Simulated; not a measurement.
# Pt6Ru3, r2SCAN: a self-consistent calculation at fixed positions

Program: an electronic-structure code (development build), plane waves with its own PAW datasets. The cell is a known structure type with other elements put in, then strained and with its atoms displaced. It was generated, and needn't be a real material.

## Input

Lengths are in Å, energies in eV and positions fractional. Keys for the starting density, mixing and convergence are left out.

```yaml
crystal:
  lattice:
    - [3.186131, 5.76331, 0.086304]
    - [-3.210689, 5.777488, 0.052864]
    - [0.017672, 0.042463, 3.556546]
  atoms:
    - { symbol: Pt, position: [0.258824, 0.727485, 0.997328] }
    - { symbol: Pt, position: [0.73119, 0.013984, 0.990893] }
    - { symbol: Pt, position: [0.991708, 0.266826, 0.999513] }
    - { symbol: Pt, position: [0.605822, 0.380897, 0.510958] }
    - { symbol: Pt, position: [0.389986, 0.008182, 0.495615] }
    - { symbol: Pt, position: [0.994294, 0.611167, 0.507871] }
    - { symbol: Ru, position: [0.327698, 0.336196, 0.987194] }
    - { symbol: Ru, position: [0.664513, 0.665207, 0.994794] }
    - { symbol: Ru, position: [0.018389, 0.991737, 0.499287] }
kpoints:
  mp_grid: { grid: [3, 3, 5], shift: [0.0, 0.0, 0.5] }
magnetization:
  spin_polarized: false
scf:
  occupations: { method: methfessel_paxton, width: 0.0901 }
  lower_state_search: "off"
hamiltonian:
  pseudopotentials: { kind: paw }
  xc: r2scan
basis:
  ecutwfc: 500
```

## Result

- Free energy: -92888.0932 eV per cell, -10320.8992 eV per atom (its zero depends on the PAW datasets)
- Energy extrapolated to zero smearing: -92888.0926 eV per cell
- Valence electrons: 156
- k-points at the start of the run: 23
- Spin: not polarised

Electrons near each atom are the smooth valence density's integral over a sphere (radii in Å: Pt 1.40, Ru 1.40). The spheres may overlap, only waves up to 11 Å⁻¹ are summed, and the values aren't ionic charges.

| Atom | Electrons |
|---|---|
| Pt 1 | 17.50 |
| Pt 2 | 17.39 |
| Pt 3 | 17.44 |
| Pt 4 | 17.20 |
| Pt 5 | 17.17 |
| Pt 6 | 17.16 |
| Ru 7 | 15.66 |
| Ru 8 | 15.47 |
| Ru 9 | 15.93 |

Long-wave Fourier components of the smooth valence density, as its integral over the cell times exp(-iG·r), in electrons:

| h k l | d, Å | Re | Im |
|---|---|---|---|
| 1 1 0 | 5.769 | 4.93 | 1.77 |
| 0 1 0 | 5.605 | 3.46 | -2.01 |
| 1 0 0 | 5.584 | 4.24 | -0.93 |
| 0 0 1 | 3.556 | 10.8 | 3.29 |
| 1 2 0 | 3.303 | 2.48 | -1.52 |
| 2 1 0 | 3.290 | 3.26 | -1.35 |
| 1 -1 0 | 3.198 | -0.16 | -3.13 |
| 1 1 1 | 3.060 | -4.45 | 0.38 |
| 1 0 1 | 3.028 | -4.73 | 0.82 |
| 0 1 1 | 3.006 | -5.48 | -1.77 |
| 0 1 -1 | 2.999 | -6.36 | 0.80 |
| 1 1 -1 | 2.995 | -1.23 | 0.11 |
| 1 0 -1 | 2.972 | -3.25 | 1.68 |
| 2 2 0 | 2.885 | 5.16 | 2.33 |

This state isn't known to be the ground state.
